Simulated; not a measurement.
# K2Zn2As2P, PBE: a self-consistent calculation at fixed positions

Program: an electronic-structure code (development build), plane waves with its own PAW datasets. The cell is a crystal's, with a point defect. It was generated, and needn't be a real material.

## Input

Lengths are in Å, energies in eV and positions fractional. Keys for the starting density, mixing and convergence are left out.

```yaml
crystal:
  lattice:
    - [4.341176, 0.038793, -0.01802]
    - [-2.136992, 3.754429, 0.014402]
    - [-0.043596, 0.015065, 10.337675]
  atoms:
    - { symbol: K, position: [0.014074, 0.001397, 0.001806] }
    - { symbol: K, position: [0.997217, 0.004453, 0.505618] }
    - { symbol: Zn, position: [0.326386, 0.675616, 0.748073] }
    - { symbol: Zn, position: [0.671891, 0.343138, 0.242889] }
    - { symbol: As, position: [0.326143, 0.665117, 0.247999] }
    - { symbol: As, position: [0.679176, 0.345142, 0.748396] }
    - { symbol: P, position: [0.077992, 0.161391, 0.246723] }
kpoints:
  mp_grid: { grid: [5, 5, 2], shift: [0.0, 0.0, 0.5] }
magnetization:
  spin_polarized: false
scf:
  occupations: { method: fermi_dirac }
  lower_state_search: "off"
hamiltonian:
  pseudopotentials: { kind: paw }
  xc: pbe
basis:
  ecutwfc: 420
```

## Result

- Free energy: -20179.2284 eV per cell, -2882.7469 eV per atom (its zero depends on the PAW datasets)
- Energy extrapolated to zero smearing: -20179.2005 eV per cell
- Valence electrons: 77
- k-points at the start of the run: 25
- Spin: not polarised

Electrons near each atom are the smooth valence density's integral over a sphere (radii in Å: K 1.40, Zn 1.40, As 1.40, P 1.39). The spheres may overlap, only waves up to 11 Å⁻¹ are summed, and the values aren't ionic charges.

| Atom | Electrons |
|---|---|
| K 1 | 7.93 |
| K 2 | 7.90 |
| Zn 3 | 11.23 |
| Zn 4 | 11.68 |
| As 5 | 14.70 |
| As 6 | 14.07 |
| P 7 | 5.48 |

Long-wave Fourier components of the smooth valence density, as its integral over the cell times exp(-iG·r), in electrons:

| h k l | d, Å | Re | Im |
|---|---|---|---|
| 0 0 1 | 10.337 | 0.51 | -4.32 |
| 0 0 2 | 5.169 | -36.3 | -2.58 |
| 1 0 0 | 3.792 | -4.59 | -1.45 |
| 0 1 0 | 3.773 | -8.14 | -1.65 |
| 1 -1 0 | 3.734 | -7.47 | 0.21 |
| 1 0 -1 | 3.567 | 4.92 | 1.28 |
| 1 0 1 | 3.553 | -5.15 | -2.07 |
| 0 1 1 | 3.548 | 0.83 | -1.13 |
| 0 1 -1 | 3.541 | -1.13 | 0.80 |
| 1 -1 -1 | 3.522 | -4.96 | 1.78 |
| 1 -1 1 | 3.502 | 4.71 | -3.62 |
| 0 0 3 | 3.446 | -1.08 | 2.64 |
| 1 0 -2 | 3.066 | 25.2 | 0.37 |
| 0 1 2 | 3.052 | 28.2 | 0.78 |

This state isn't known to be the ground state.
